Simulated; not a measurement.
# Br2O2Sc2, a composed functional: a self-consistent calculation at fixed positions

Program: an electronic-structure code (development build), plane waves with its own PAW datasets. The cell is disordered. It was generated, and needn't be a real material.

## Input

Lengths are in Å, energies in eV and positions fractional. Keys for the starting density, mixing and convergence are left out.

```yaml
crystal:
  lattice:
    - [5.932681, -0.013865, 0.290877]
    - [-0.408859, 5.313894, -0.029884]
    - [-0.914623, 0.376598, 4.241814]
  atoms:
    - { symbol: Br, position: [0.686404, 0.127979, 0.440133] }
    - { symbol: Br, position: [0.48606, 0.888483, 0.920742] }
    - { symbol: O, position: [0.493519, 0.471429, 0.160295] }
    - { symbol: O, position: [0.415747, 0.559928, 0.571528] }
    - { symbol: Sc, position: [0.947786, 0.650277, 0.461002] }
    - { symbol: Sc, position: [0.090554, 0.190498, 0.038862] }
kpoints:
  mp_grid: { grid: [3, 4, 4], shift: [0.5, 0.0, 0.0] }
magnetization:
  spin_polarized: false
scf:
  occupations: { method: fermi_dirac }
  lower_state_search: "off"
hamiltonian:
  pseudopotentials: { kind: paw }
  xc: { exchange: r2scan, correlation: pbesol }
basis:
  ecutwfc: 500
```

## Result

- Free energy: -11018.4730 eV per cell, -1836.4122 eV per atom (its zero depends on the PAW datasets)
- Energy extrapolated to zero smearing: -11018.3732 eV per cell
- Valence electrons: 48
- k-points at the start of the run: 26
- Spin: not polarised

Electrons near each atom are the smooth valence density's integral over a sphere (radii in Å: Br 1.40, O 0.95, Sc 1.40). The spheres may overlap, only waves up to 11 Å⁻¹ are summed, and the values aren't ionic charges.

| Atom | Electrons |
|---|---|
| Br 1 | 6.08 |
| Br 2 | 6.06 |
| O 3 | 5.37 |
| O 4 | 5.31 |
| Sc 5 | 9.12 |
| Sc 6 | 9.14 |

Long-wave Fourier components of the smooth valence density, as the integral over the cell of the density times exp(-iG·r), in electrons:

| h k l | d, Å | Re | Im |
|---|---|---|---|
| 1 0 0 | 5.849 | -2.03 | -0.42 |
| 0 1 0 | 5.293 | -4.89 | -0.33 |
| 0 0 1 | 4.282 | -1.98 | -5.40 |
| 1 -1 0 | 4.058 | 4.52 | 4.50 |
| 1 1 0 | 3.804 | 1.27 | -0.15 |
| 1 0 -1 | 3.744 | -3.49 | -5.42 |
| 0 1 1 | 3.478 | 4.33 | -6.59 |
| 1 -1 -1 | 3.239 | 10.5 | 10.2 |
| 1 0 1 | 3.224 | 0.59 | -8.42 |
| 0 1 -1 | 3.198 | 10.7 | -11.6 |
| 2 0 0 | 2.924 | 14.6 | 1.05 |
| 1 1 -1 | 2.902 | -2.36 | -11.4 |
| 1 1 1 | 2.789 | 0.97 | -14.1 |
| 1 -1 1 | 2.719 | 3.70 | 2.36 |

This state isn't known to be the ground state.
